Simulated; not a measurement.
# Li2O8As2Ni2, r2SCAN: a self-consistent calculation at fixed positions

Program: an electronic-structure code (development build), plane waves with its own PAW datasets. The cell is a known structure type with other elements put in, at an estimated volume. It was generated, and needn't be a real material.

## Input

Lengths are in Å, energies in eV and positions fractional. Keys for the starting density, mixing and convergence are left out.

```yaml
crystal:
  lattice:
    - [2.73025849, 4.14135128, 0.0]
    - [2.73025849, -4.14135128, 0.0]
    - [0.0, 0.0, -6.24127572]
  atoms:
    - { symbol: Li, position: [0.675, 0.325, 0.75] }
    - { symbol: Li, position: [0.325, 0.675, 0.25] }
    - { symbol: O, position: [0.246, 0.754, 0.956] }
    - { symbol: O, position: [0.754, 0.246, 0.456] }
    - { symbol: O, position: [0.754, 0.246, 0.044] }
    - { symbol: O, position: [0.246, 0.754, 0.544] }
    - { symbol: As, position: [0.3504, 0.6496, 0.75] }
    - { symbol: As, position: [0.6496, 0.3504, 0.25] }
    - { symbol: O, position: [0.693, 0.761, 0.75] }
    - { symbol: O, position: [0.307, 0.239, 0.25] }
    - { symbol: O, position: [0.761, 0.693, 0.25] }
    - { symbol: O, position: [0.239, 0.307, 0.75] }
    - { symbol: Ni, position: [0.0, 0.0, 0.0] }
    - { symbol: Ni, position: [0.0, 0.0, 0.5] }
kpoints:
  mp_grid: { grid: [4, 4, 3], shift: [0.0, 0.0, 0.5] }
magnetization:
  spin_polarized: false
scf:
  occupations: { method: methfessel_paxton, width: 0.0224 }
  lower_state_search: "off"
hamiltonian:
  pseudopotentials: { kind: paw }
  xc: r2scan
basis:
  ecutwfc: 500
```

## Result

- Free energy: -26373.0145 eV per cell, -1883.7868 eV per atom (its zero depends on the PAW datasets)
- Energy extrapolated to zero smearing: -26373.0141 eV per cell
- Valence electrons: 120
- k-points at the start of the run: 14
- Spin: not polarised

Electrons near each atom are the smooth valence density's integral over a sphere (radii in Å: Li 1.40, O 0.95, As 1.40, Ni 1.38). The spheres may overlap, only waves up to 11 Å⁻¹ are summed, and the values aren't ionic charges.

| Atom | Electrons |
|---|---|
| Li 1 | 3.33 |
| Li 2 | 3.33 |
| O 3 | 6.02 |
| O 4 | 6.02 |
| O 5 | 6.02 |
| O 6 | 6.02 |
| As 7 | 19.18 |
| As 8 | 19.18 |
| O 9 | 5.99 |
| O 10 | 5.99 |
| O 11 | 5.99 |
| O 12 | 5.99 |
| Ni 13 | 17.34 |
| Ni 14 | 17.34 |

Long-wave Fourier components of the smooth valence density, as its integral over the cell times exp(-iG·r), in electrons:

| h k l | d, Å | Re | Im |
|---|---|---|---|
| 0 1 0 | 4.559 | 12.4 | 0.00 |
| 1 0 0 | 4.559 | 12.4 | 0.00 |
| 1 -1 0 | 4.141 | 18.8 | 0.00 |
| 0 1 1 | 3.681 | -20.1 | 0.00 |
| 0 1 -1 | 3.681 | 20.1 | 0.00 |
| 1 0 1 | 3.681 | 20.1 | 0.00 |
| 1 0 -1 | 3.681 | -20.1 | 0.00 |
| 1 -1 1 | 3.451 | -24.7 | 0.00 |
| 1 -1 -1 | 3.451 | 24.7 | 0.00 |
| 0 0 2 | 3.121 | 1.11 | 0.00 |
| 1 1 0 | 2.730 | 48.4 | 0.00 |
| 0 1 2 | 2.575 | 39.7 | 0.00 |
| 0 1 -2 | 2.575 | 39.7 | 0.00 |
| 1 0 2 | 2.575 | 39.7 | 0.00 |

This state isn't known to be the ground state.
